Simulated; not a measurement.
# Ga4Br4Se4, a composed functional: a self-consistent calculation at fixed positions

Program: an electronic-structure code (development build), plane waves with its own PAW datasets. The cell is a known structure type with other elements put in, then strained and with its atoms displaced. It was generated, and needn't be a real material.

## Input

Lengths are in Å, energies in eV and positions fractional. Keys for the starting density, mixing and convergence are left out.

```yaml
crystal:
  lattice:
    - [5.568986, -0.012718, -0.019591]
    - [-0.031439, 14.129251, -0.296873]
    - [-0.013665, -0.083771, 4.239445]
  atoms:
    - { symbol: Ga, position: [0.021759, 0.311304, 0.007424] }
    - { symbol: Ga, position: [0.995633, 0.685224, 0.014111] }
    - { symbol: Ga, position: [0.519798, 0.181447, 0.526158] }
    - { symbol: Ga, position: [0.473965, 0.813516, 0.49642] }
    - { symbol: Br, position: [0.266158, 0.428366, 0.994632] }
    - { symbol: Br, position: [0.721097, 0.571093, 0.984933] }
    - { symbol: Br, position: [0.772983, 0.072227, 0.517924] }
    - { symbol: Br, position: [0.24444, 0.922679, 0.490982] }
    - { symbol: Se, position: [0.25668, 0.154353, 0.98009] }
    - { symbol: Se, position: [0.765211, 0.85688, 0.98509] }
    - { symbol: Se, position: [0.779017, 0.335747, 0.47884] }
    - { symbol: Se, position: [0.264027, 0.653415, 0.477041] }
kpoints:
  mp_grid: { grid: [3, 2, 4], shift: [0.0, 0.5, 0.0] }
magnetization:
  spin_polarized: false
scf:
  occupations: { method: cold, width: 0.0136 }
  lower_state_search: "off"
hamiltonian:
  pseudopotentials: { kind: paw }
  xc: { exchange: { rpbe: 0.32, b88: 0.68 }, correlation: pbe }
basis:
  ecutwfc: 420
```

## Result

- Free energy: -48257.8017 eV per cell, -4021.4835 eV per atom (its zero depends on the PAW datasets)
- Energy extrapolated to zero smearing: -48257.8017 eV per cell
- Valence electrons: 144
- k-points at the start of the run: 12
- Spin: not polarised

Electrons near each atom are the smooth valence density's integral over a sphere (radii in Å: Ga 1.40, Br 1.40, Se 1.40). The spheres may overlap, only waves up to 11 Å⁻¹ are summed, and the values aren't ionic charges.

| Atom | Electrons |
|---|---|
| Ga 1 | 12.22 |
| Ga 2 | 11.98 |
| Ga 3 | 12.22 |
| Ga 4 | 12.31 |
| Br 5 | 6.25 |
| Br 6 | 6.18 |
| Br 7 | 6.31 |
| Br 8 | 6.39 |
| Se 9 | 14.95 |
| Se 10 | 14.81 |
| Se 11 | 14.98 |
| Se 12 | 14.91 |

Long-wave Fourier components of the smooth valence density, as its integral over the cell times exp(-iG·r), in electrons:

| h k l | d, Å | Re | Im |
|---|---|---|---|
| 0 1 0 | 14.120 | 1.94 | -0.99 |
| 0 2 0 | 7.060 | -38.9 | -0.79 |
| 1 0 0 | 5.569 | 1.62 | -1.95 |
| 1 -1 0 | 5.189 | -17.6 | 4.19 |
| 1 1 0 | 5.172 | -13.2 | -0.12 |
| 0 3 0 | 4.707 | 0.11 | 5.12 |
| 1 -2 0 | 4.383 | 28.5 | -3.24 |
| 1 2 0 | 4.362 | -32.1 | 6.50 |
| 0 0 1 | 4.237 | 0.17 | 0.13 |
| 0 1 -1 | 4.104 | -5.69 | -5.00 |
| 0 1 1 | 4.013 | 0.07 | 3.90 |
| 0 2 -1 | 3.700 | 0.62 | 0.03 |
| 1 -3 0 | 3.603 | 41.9 | -0.26 |
| 1 3 0 | 3.587 | 32.7 | 1.66 |

This state isn't known to be the ground state.
